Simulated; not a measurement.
# FeO3Bi, a composed functional: a self-consistent calculation at fixed positions

Program: an electronic-structure code (development build), plane waves with its own PAW datasets. The cell matches entry 1531017 of the Crystallography Open Database, at 1.026 times its volume per atom.

## Input

Lengths are in Å, energies in eV and positions fractional. Keys for the starting density, mixing and convergence are left out.

```yaml
crystal:
  lattice:
    - [3.98613944, 0.0, 0.0]
    - [0.02782834, 3.98603858, 0.0]
    - [0.02782834, 0.0276367, 3.9859478]
  atoms:
    - { symbol: Fe, position: [0.5, 0.5, 0.5], spin: 4.0 }
    - { symbol: O, position: [0.0, 0.5, 0.5] }
    - { symbol: O, position: [0.5, 0.0, 0.5] }
    - { symbol: O, position: [0.5, 0.5, 0.0] }
    - { symbol: Bi, position: [0.0, 0.0, 0.0] }
kpoints:
  mp_grid: { grid: [5, 5, 5], shift: [0, 0, 0] }
magnetization:
  spin_polarized: true
scf:
  occupations: { method: fermi_dirac, width: 0.0177 }
hamiltonian:
  pseudopotentials: { kind: paw }
  xc: { exchange: pbe, correlation: pbe, exx: { coeff: 0.324 } }
basis:
  ecutwfc: 420
```

## Result

- Free energy: -18576.3365 eV per cell, -3715.2673 eV per atom (its zero depends on the PAW datasets)
- Energy extrapolated to zero smearing: -18576.3365 eV per cell
- Valence electrons: 49
- k-points at the start of the run: 19
- Spin: collinear
- Total spin moment of the cell: about 5.0 μB

Electrons near each atom are the smooth valence density's integral over a sphere (radii in Å: Fe 1.40, O 0.95, Bi 1.40). The spheres may overlap, only waves up to 11 Å⁻¹ are summed, and the values aren't ionic charges. The spin moments are the program's own, from other spheres that don't overlap.

| Atom | Electrons | Spin moment, μB |
|---|---|---|
| Fe 1 | 15.89 | 4.13 |
| O 2 | 5.70 | 0.19 |
| O 3 | 5.70 | 0.19 |
| O 4 | 5.70 | 0.19 |
| Bi 5 | 12.20 | -0.01 |

Long-wave Fourier components of the smooth valence density, as its integral over the cell times exp(-iG·r), in electrons:

| h k l | d, Å | Re | Im |
|---|---|---|---|
| 0 1 0 | 3.986 | -8.05 | 0.00 |
| 0 0 1 | 3.986 | -8.05 | 0.00 |
| 1 0 0 | 3.986 | -8.05 | 0.00 |
| 0 1 1 | 2.828 | 13.6 | 0.00 |
| 1 0 1 | 2.828 | 13.6 | 0.00 |
| 1 1 0 | 2.828 | 13.6 | 0.00 |
| 0 1 -1 | 2.809 | 13.6 | 0.00 |
| 1 0 -1 | 2.809 | 13.6 | 0.00 |
| 1 -1 0 | 2.809 | 13.6 | 0.00 |
| 1 1 1 | 2.317 | 7.23 | 0.00 |
| 1 -1 1 | 2.296 | 7.10 | 0.00 |
| 1 -1 -1 | 2.296 | 7.10 | 0.00 |
| 1 1 -1 | 2.296 | 7.10 | 0.00 |
| 0 2 0 | 1.993 | 21.8 | 0.00 |

This state isn't known to be the ground state.
